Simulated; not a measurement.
# Br6Ti2Cs2, PBE: a self-consistent calculation at fixed positions

Program: an electronic-structure code (development build), plane waves with its own PAW datasets. The cell matches entry 8103963 of the Crystallography Open Database, at 0.971 times its volume per atom.

## Input

Lengths are in Å, energies in eV and positions fractional. Keys for the starting density, mixing and convergence are left out.

```yaml
crystal:
  lattice:
    - [3.791011, 6.566223, 0.0]
    - [-3.791011, 6.566223, 0.0]
    - [0.0, 0.0, 6.295574]
  atoms:
    - { symbol: Br, position: [0.163, 0.163, 0.25] }
    - { symbol: Br, position: [0.837, 0.326, 0.75] }
    - { symbol: Br, position: [0.674, 0.163, 0.25] }
    - { symbol: Br, position: [0.837, 0.837, 0.75] }
    - { symbol: Br, position: [0.163, 0.674, 0.25] }
    - { symbol: Br, position: [0.326, 0.837, 0.75] }
    - { symbol: Ti, position: [0.0, 0.0, 0.0] }
    - { symbol: Ti, position: [0.0, 0.0, 0.5] }
    - { symbol: Cs, position: [0.3333, 0.3334, 0.75] }
    - { symbol: Cs, position: [0.6666, 0.6667, 0.25] }
kpoints:
  mp_grid: { grid: [3, 3, 3], shift: [0.0, 0.0, 0.0] }
magnetization:
  spin_polarized: false
scf:
  occupations: { method: fermi_dirac }
  lower_state_search: "off"
hamiltonian:
  pseudopotentials: { kind: paw }
  xc: pbe
basis:
  ecutwfc: 420
```

## Result

- Free energy: -33053.5739 eV per cell, -3305.3574 eV per atom (its zero depends on the PAW datasets)
- Energy extrapolated to zero smearing: -33053.3755 eV per cell
- Valence electrons: 84
- k-points at the start of the run: 8
- Spin: not polarised

Electrons near each atom are the smooth valence density's integral over a sphere (radii in Å: Br 1.40, Ti 1.40, Cs 1.40). The spheres may overlap, only waves up to 11 Å⁻¹ are summed, and the values aren't ionic charges.

| Atom | Electrons |
|---|---|
| Br 1 | 6.14 |
| Br 2 | 6.14 |
| Br 3 | 6.14 |
| Br 4 | 6.14 |
| Br 5 | 6.14 |
| Br 6 | 6.14 |
| Ti 7 | 10.81 |
| Ti 8 | 10.81 |
| Cs 9 | 6.68 |
| Cs 10 | 6.68 |

Long-wave Fourier components of the smooth valence density, as its integral over the cell times exp(-iG·r), in electrons:

| h k l | d, Å | Re | Im |
|---|---|---|---|
| 0 1 0 | 6.566 | 21.0 | 0.00 |
| 1 0 0 | 6.566 | 21.0 | 0.00 |
| 1 1 0 | 6.566 | 21.0 | 0.00 |
| 0 1 1 | 4.544 | 1.33 | 0.00 |
| 0 1 -1 | 4.544 | -1.33 | 0.00 |
| 1 0 1 | 4.544 | 1.33 | 0.00 |
| 1 0 -1 | 4.544 | -1.33 | 0.00 |
| 1 1 1 | 4.544 | -1.33 | 0.00 |
| 1 1 -1 | 4.544 | 1.33 | 0.00 |
| 1 -1 0 | 3.791 | 17.7 | 0.01 |
| 1 2 0 | 3.791 | 17.7 | 0.00 |
| 2 1 0 | 3.791 | 17.7 | 0.00 |
| 0 2 0 | 3.283 | 2.13 | 0.00 |
| 2 0 0 | 3.283 | 2.13 | 0.00 |

This state isn't known to be the ground state.
